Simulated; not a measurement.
# TaTe2, r2SCAN: a self-consistent calculation at fixed positions

Program: an electronic-structure code (development build), plane waves with its own PAW datasets. The cell is a known structure type with other elements put in, at an estimated volume. It was generated, and needn't be a real material.

## Input

Lengths are in Å, energies in eV and positions fractional. Keys for the starting density, mixing and convergence are left out.

```yaml
crystal:
  lattice:
    - [-1.873493, 3.230965, 0.0]
    - [1.873493, 0.0, 12.80097]
    - [1.873493, 3.230965, 0.0]
  atoms:
    - { symbol: Ta, position: [0.92, 0.0, 0.92] }
    - { symbol: Te, position: [0.3584, 0.1928, 0.1656] }
    - { symbol: Te, position: [0.1656, 0.8072, 0.3584] }
kpoints:
  mp_grid: { grid: [6, 2, 6], shift: [0.5, 0.5, 0.5] }
magnetization:
  spin_polarized: false
scf:
  occupations: { method: fermi_dirac }
  lower_state_search: "off"
hamiltonian:
  pseudopotentials: { kind: paw }
  xc: r2scan
basis:
  ecutwfc: 500
```

## Result

- Free energy: -23931.8758 eV per cell, -7977.2919 eV per atom (its zero depends on the PAW datasets)
- Energy extrapolated to zero smearing: -23931.8114 eV per cell
- Valence electrons: 45
- k-points at the start of the run: 21
- Spin: not polarised

Electrons near each atom are the smooth valence density's integral over a sphere (radii in Å: Ta 1.40, Te 1.40). The spheres may overlap, only waves up to 11 Å⁻¹ are summed, and the values aren't ionic charges.

| Atom | Electrons |
|---|---|
| Ta 1 | 10.54 |
| Te 2 | 13.91 |
| Te 3 | 13.91 |

Long-wave Fourier components of the smooth valence density, as the integral over the cell of the density times exp(-iG·r), in electrons:

| h k l | d, Å | Re | Im |
|---|---|---|---|
| 0 1 0 | 12.801 | 23.3 | 0.00 |
| 0 2 0 | 6.401 | -10.1 | 0.00 |
| 0 3 0 | 4.267 | -12.3 | 0.00 |
| 1 0 1 | 3.231 | -15.9 | 8.80 |
| 0 0 1 | 3.216 | 4.77 | -12.9 |
| 0 1 1 | 3.216 | 4.77 | -12.9 |
| 1 0 0 | 3.216 | 4.77 | -12.9 |
| 1 -1 0 | 3.216 | 4.77 | -12.9 |
| 0 4 0 | 3.200 | 9.36 | 0.00 |
| 1 -1 1 | 3.133 | -3.15 | 6.65 |
| 1 1 1 | 3.133 | -3.15 | 6.65 |
| 0 1 -1 | 3.030 | 5.94 | -7.70 |
| 0 2 1 | 3.030 | 5.94 | 7.70 |
| 1 1 0 | 3.030 | 5.94 | 7.70 |

This state isn't known to be the ground state.
